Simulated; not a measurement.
# Na6O5Pb, r2SCAN: a self-consistent calculation at fixed positions

Program: an electronic-structure code (development build), plane waves with its own PAW datasets. The cell is strained, with displaced atoms. It was generated, and needn't be a real material.

## Input

Lengths are in Å, energies in eV and positions fractional. Keys for the starting density, mixing and convergence are left out.

```yaml
crystal:
  lattice:
    - [0.016048, -0.01786, 5.549739]
    - [3.935647, -3.885178, 2.798434]
    - [3.912207, 3.877786, -2.776129]
  atoms:
    - { symbol: Na, position: [0.24195, 0.021327, 0.576964] }
    - { symbol: Na, position: [0.290417, 0.397623, 0.010397] }
    - { symbol: Na, position: [0.654344, 0.056796, 0.394602] }
    - { symbol: Na, position: [0.661759, 0.631616, 0.992203] }
    - { symbol: O, position: [0.985041, 0.256486, 0.286631] }
    - { symbol: O, position: [0.286849, 0.708314, 0.244952] }
    - { symbol: O, position: [0.99023, 0.754619, 0.743503] }
    - { symbol: O, position: [0.744307, 0.263768, 0.726296] }
    - { symbol: O, position: [0.38163, 0.038973, 0.97432] }
    - { symbol: Na, position: [0.768553, 0.486612, 0.496849] }
    - { symbol: Na, position: [0.254213, 0.512687, 0.512227] }
    - { symbol: Pb, position: [0.043949, 0.008394, 0.008067] }
kpoints:
  mp_grid: { grid: [4, 3, 3], shift: [0.0, 0.5, 0.5] }
magnetization:
  spin_polarized: false
scf:
  occupations: { method: fermi_dirac }
  lower_state_search: "off"
hamiltonian:
  pseudopotentials: { kind: paw }
  xc: r2scan
basis:
  ecutwfc: 500
```

## Result

- Free energy: -23697.7880 eV per cell, -1974.8157 eV per atom (its zero depends on the PAW datasets)
- Energy extrapolated to zero smearing: -23697.7880 eV per cell
- Valence electrons: 98
- k-points at the start of the run: 19
- Spin: not polarised

Electrons near each atom are the smooth valence density's integral over a sphere (radii in Å: Na 1.40, O 0.95, Pb 1.40). The spheres may overlap, only waves up to 11 Å⁻¹ are summed, and the values aren't ionic charges.

| Atom | Electrons |
|---|---|
| Na 1 | 8.59 |
| Na 2 | 8.63 |
| Na 3 | 8.43 |
| Na 4 | 8.31 |
| O 5 | 5.68 |
| O 6 | 5.66 |
| O 7 | 5.65 |
| O 8 | 5.68 |
| O 9 | 5.72 |
| Na 10 | 8.66 |
| Na 11 | 8.46 |
| Pb 12 | 12.41 |

Long-wave Fourier components of the smooth valence density, as the integral over the cell of the density times exp(-iG·r), in electrons:

| h k l | d, Å | Re | Im |
|---|---|---|---|
| 0 1 0 | 5.518 | 2.36 | -4.96 |
| 0 0 1 | 5.507 | 1.25 | -0.36 |
| 1 1 0 | 4.543 | 9.08 | -6.58 |
| 1 1 -1 | 4.525 | 2.62 | -3.26 |
| 1 0 -1 | 4.519 | 3.56 | -9.52 |
| 1 0 0 | 4.497 | 6.02 | -7.75 |
| 0 1 1 | 3.924 | 4.71 | 4.60 |
| 0 1 -1 | 3.873 | 7.89 | 3.54 |
| 1 2 0 | 2.973 | 0.49 | -4.30 |
| 1 1 1 | 2.962 | -2.11 | -3.63 |
| 1 2 -1 | 2.957 | 1.21 | -1.22 |
| 1 0 -2 | 2.956 | 2.77 | -4.67 |
| 1 -1 -1 | 2.951 | 4.47 | -4.19 |
| 1 1 -2 | 2.946 | -4.34 | -2.77 |

This state isn't known to be the ground state.
